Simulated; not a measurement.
# Sn4Au4Mg4, a composed functional: a self-consistent calculation at fixed positions

Program: an electronic-structure code (development build), plane waves with its own PAW datasets. The cell is a known structure type with other elements put in, at an estimated volume, with no exact symmetry. It was generated, and needn't be a real material.

## Input

Lengths are in Å, energies in eV and positions fractional. Keys for the starting density, mixing and convergence are left out.

```yaml
crystal:
  lattice:
    - [-3.14448521, 6.27393773, 3.16582899]
    - [3.11361994, -3.12079023, 6.26843642]
    - [3.13137857, 3.13204201, -0.00325293]
  atoms:
    - { symbol: Sn, position: [0.9937, 0.99476, 0.023948] }
    - { symbol: Sn, position: [0.999486, 0.516523, 0.48698] }
    - { symbol: Sn, position: [0.505646, 0.740412, 0.745665] }
    - { symbol: Sn, position: [0.513715, 0.256293, 0.24201] }
    - { symbol: Au, position: [0.133372, 0.193815, 0.448892] }
    - { symbol: Au, position: [0.129977, 0.674275, 0.930658] }
    - { symbol: Au, position: [0.619848, 0.940758, 0.16124] }
    - { symbol: Au, position: [0.633734, 0.43621, 0.675783] }
    - { symbol: Mg, position: [0.247812, 0.378107, 0.848057] }
    - { symbol: Mg, position: [0.239213, 0.867336, 0.36792] }
    - { symbol: Mg, position: [0.744609, 0.117194, 0.646158] }
    - { symbol: Mg, position: [0.763378, 0.629524, 0.122431] }
kpoints:
  mp_grid: { grid: [3, 3, 4], shift: [0.5, 0.5, 0.5] }
magnetization:
  spin_polarized: false
scf:
  occupations: { method: fermi_dirac, width: 0.0295 }
  lower_state_search: "off"
hamiltonian:
  pseudopotentials: { kind: paw }
  xc:
    exchange: { pbe: { weight: 1.0, kappa: 0.651, mu: 0.2747 } }
    correlation: lyp
basis:
  ecutwfc: 420
```

## Result

- Free energy: -84812.4003 eV per cell, -7067.7000 eV per atom (its zero depends on the PAW datasets)
- Energy extrapolated to zero smearing: -84812.3941 eV per cell
- Valence electrons: 172
- k-points at the start of the run: 18
- Spin: not polarised

Electrons near each atom are the smooth valence density's integral over a sphere (radii in Å: Sn 1.40, Au 1.40, Mg 1.40). The spheres may overlap, only waves up to 11 Å⁻¹ are summed, and the values aren't ionic charges.

| Atom | Electrons |
|---|---|
| Sn 1 | 12.41 |
| Sn 2 | 12.52 |
| Sn 3 | 12.46 |
| Sn 4 | 12.47 |
| Au 5 | 18.08 |
| Au 6 | 18.22 |
| Au 7 | 18.16 |
| Au 8 | 18.19 |
| Mg 9 | 9.17 |
| Mg 10 | 9.09 |
| Mg 11 | 9.14 |
| Mg 12 | 9.13 |

Long-wave Fourier components of the smooth valence density, as its integral over the cell times exp(-iG·r), in electrons:

| h k l | d, Å | Re | Im |
|---|---|---|---|
| 0 1 0 | 7.554 | -2.92 | 1.31 |
| 1 0 0 | 7.269 | 0.50 | 1.27 |
| 1 -1 0 | 5.743 | -2.02 | -0.50 |
| 1 1 0 | 4.847 | -1.22 | 3.83 |
| 0 0 1 | 4.237 | 0.83 | 1.30 |
| 1 0 1 | 4.236 | -1.21 | 1.20 |
| 0 2 0 | 3.777 | 1.02 | -2.69 |
| 1 -1 1 | 3.777 | -7.75 | 4.56 |
| 0 1 1 | 3.773 | 4.72 | -0.11 |
| 2 0 0 | 3.635 | 4.22 | -56.1 |
| 0 1 -1 | 3.623 | 9.40 | 53.7 |
| 1 1 1 | 3.618 | 5.41 | 51.2 |
| 1 -2 0 | 3.609 | 9.00 | 54.4 |
| 2 -1 0 | 3.514 | 3.65 | -1.87 |

This state isn't known to be the ground state.
